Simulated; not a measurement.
# Ir4Lu4Ge3Ga, PBE: a self-consistent calculation at fixed positions

Program: an electronic-structure code (development build), plane waves with its own PAW datasets. The cell is a crystal's, with a point defect. It was generated, and needn't be a real material.

## Input

Lengths are in Å, energies in eV and positions fractional. Keys for the starting density, mixing and convergence are left out.

```yaml
crystal:
  lattice:
    - [6.715882, -0.016186, -0.010238]
    - [-0.010179, 4.257611, 0.083891]
    - [-0.01156, 0.150631, 7.558337]
  atoms:
    - { symbol: Ir, position: [0.327678, 0.248657, 0.466094] }
    - { symbol: Ir, position: [0.160103, 0.742367, 0.929083] }
    - { symbol: Ir, position: [0.839847, 0.22699, 0.074842] }
    - { symbol: Ir, position: [0.669134, 0.736829, 0.559189] }
    - { symbol: Lu, position: [0.996738, 0.22107, 0.692476] }
    - { symbol: Lu, position: [0.50746, 0.763349, 0.206093] }
    - { symbol: Lu, position: [0.502605, 0.284556, 0.799798] }
    - { symbol: Lu, position: [0.99043, 0.76287, 0.308479] }
    - { symbol: Ge, position: [0.205443, 0.259891, 0.143213] }
    - { symbol: Ge, position: [0.28442, 0.778531, 0.607471] }
    - { symbol: Ga, position: [0.698853, 0.286649, 0.356505] }
    - { symbol: Ge, position: [0.752701, 0.7159, 0.906498] }
kpoints:
  mp_grid: { grid: [3, 4, 3], shift: [0.5, 0.0, 0.0] }
magnetization:
  spin_polarized: false
scf:
  occupations: { method: fermi_dirac }
  lower_state_search: "off"
hamiltonian:
  pseudopotentials: { kind: paw }
  xc: pbe
basis:
  ecutwfc: 420
```

## Result

- Free energy: -123347.6584 eV per cell, -10278.9715 eV per atom (its zero depends on the PAW datasets)
- Energy extrapolated to zero smearing: -123347.5623 eV per cell
- Valence electrons: 223
- k-points at the start of the run: 19
- Spin: not polarised

Electrons near each atom are the smooth valence density's integral over a sphere (radii in Å: Ir 1.40, Lu 1.40, Ge 1.40, Ga 1.40). The spheres may overlap, only waves up to 11 Å⁻¹ are summed, and the values aren't ionic charges.

| Atom | Electrons |
|---|---|
| Ir 1 | 16.28 |
| Ir 2 | 15.94 |
| Ir 3 | 16.19 |
| Ir 4 | 16.06 |
| Lu 5 | 22.98 |
| Lu 6 | 23.02 |
| Lu 7 | 23.05 |
| Lu 8 | 23.03 |
| Ge 9 | 13.23 |
| Ge 10 | 13.57 |
| Ga 11 | 12.63 |
| Ge 12 | 13.30 |

Long-wave Fourier components of the smooth valence density, as its integral over the cell times exp(-iG·r), in electrons:

| h k l | d, Å | Re | Im |
|---|---|---|---|
| 0 0 1 | 7.554 | -3.62 | -2.51 |
| 1 0 0 | 6.716 | -1.03 | 2.46 |
| 1 0 -1 | 5.026 | 0.05 | 7.97 |
| 1 0 1 | 5.012 | 9.70 | 3.37 |
| 0 1 0 | 4.255 | -0.62 | 1.40 |
| 0 0 2 | 3.777 | -24.8 | -3.45 |
| 0 1 1 | 3.772 | 22.7 | -2.91 |
| 0 1 -1 | 3.646 | -28.8 | 2.81 |
| 1 -1 0 | 3.602 | 12.0 | -2.34 |
| 1 1 0 | 3.587 | 5.15 | -6.72 |
| 2 0 0 | 3.358 | 15.2 | -6.26 |
| 1 -1 -1 | 3.296 | -11.9 | 1.30 |
| 1 0 -2 | 3.296 | 13.9 | 0.83 |
| 1 0 2 | 3.288 | -11.5 | -5.40 |

This state isn't known to be the ground state.
